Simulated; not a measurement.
# O2, PBE: a self-consistent calculation at fixed positions

Program: an electronic-structure code (development build), plane waves with its own PAW datasets. The cell is strained, with displaced atoms. It was generated, and needn't be a real material.

## Input

Lengths are in Å, energies in eV and positions fractional. Keys for the starting density, mixing and convergence are left out.

```yaml
crystal:
  lattice:
    - [1.38239, 2.445781, -0.044947]
    - [-1.483083, 2.503917, -0.084791]
    - [0.081269, -1.739581, 3.349036]
  atoms:
    - { symbol: O, position: [0.051129, 0.061098, 0.144423] }
    - { symbol: O, position: [0.945057, 0.950214, 0.828685] }
kpoints:
  mp_grid: { grid: [7, 7, 5], shift: [0.5, 0.0, 0.5] }
magnetization:
  spin_polarized: false
scf:
  occupations: { method: cold, width: 0.0183 }
  lower_state_search: "off"
hamiltonian:
  pseudopotentials: { kind: paw }
  xc: pbe
basis:
  ecutwfc: 420
```

## Result

- Free energy: -1127.8650 eV per cell, -563.9325 eV per atom (its zero depends on the PAW datasets)
- Energy extrapolated to zero smearing: -1127.8650 eV per cell
- Valence electrons: 12
- k-points at the start of the run: 123
- Spin: not polarised

Electrons near each atom are the smooth valence density's integral over a sphere (radii in Å: O 0.95). The spheres may overlap, only waves up to 11 Å⁻¹ are summed, and the values aren't ionic charges.

| Atom | Electrons |
|---|---|
| O 1 | 6.57 |
| O 2 | 6.57 |

Long-wave Fourier components of the smooth valence density, as its integral over the cell times exp(-iG·r), in electrons:

| h k l | d, Å | Re | Im |
|---|---|---|---|
| 0 0 1 | 3.301 | 4.62 | 0.39 |
| 1 1 -1 | 2.427 | 6.79 | -0.74 |
| 0 1 0 | 2.414 | 6.70 | -0.24 |
| 1 0 0 | 2.364 | 6.62 | 0.08 |
| 0 1 -1 | 2.294 | 5.37 | -0.65 |
| 1 0 -1 | 2.188 | 5.08 | -0.37 |
| 1 1 0 | 2.166 | 4.94 | -0.12 |
| 1 1 -2 | 1.797 | 1.20 | -0.23 |
| 1 0 1 | 1.734 | 1.05 | 0.10 |
| 0 1 1 | 1.724 | 0.97 | 0.05 |
| 0 0 2 | 1.651 | -2.07 | -0.35 |
| 0 1 -2 | 1.597 | -0.40 | 0.08 |
| 1 0 -2 | 1.539 | -0.42 | 0.07 |
| 1 1 1 | 1.507 | -0.49 | -0.03 |

This state isn't known to be the ground state.
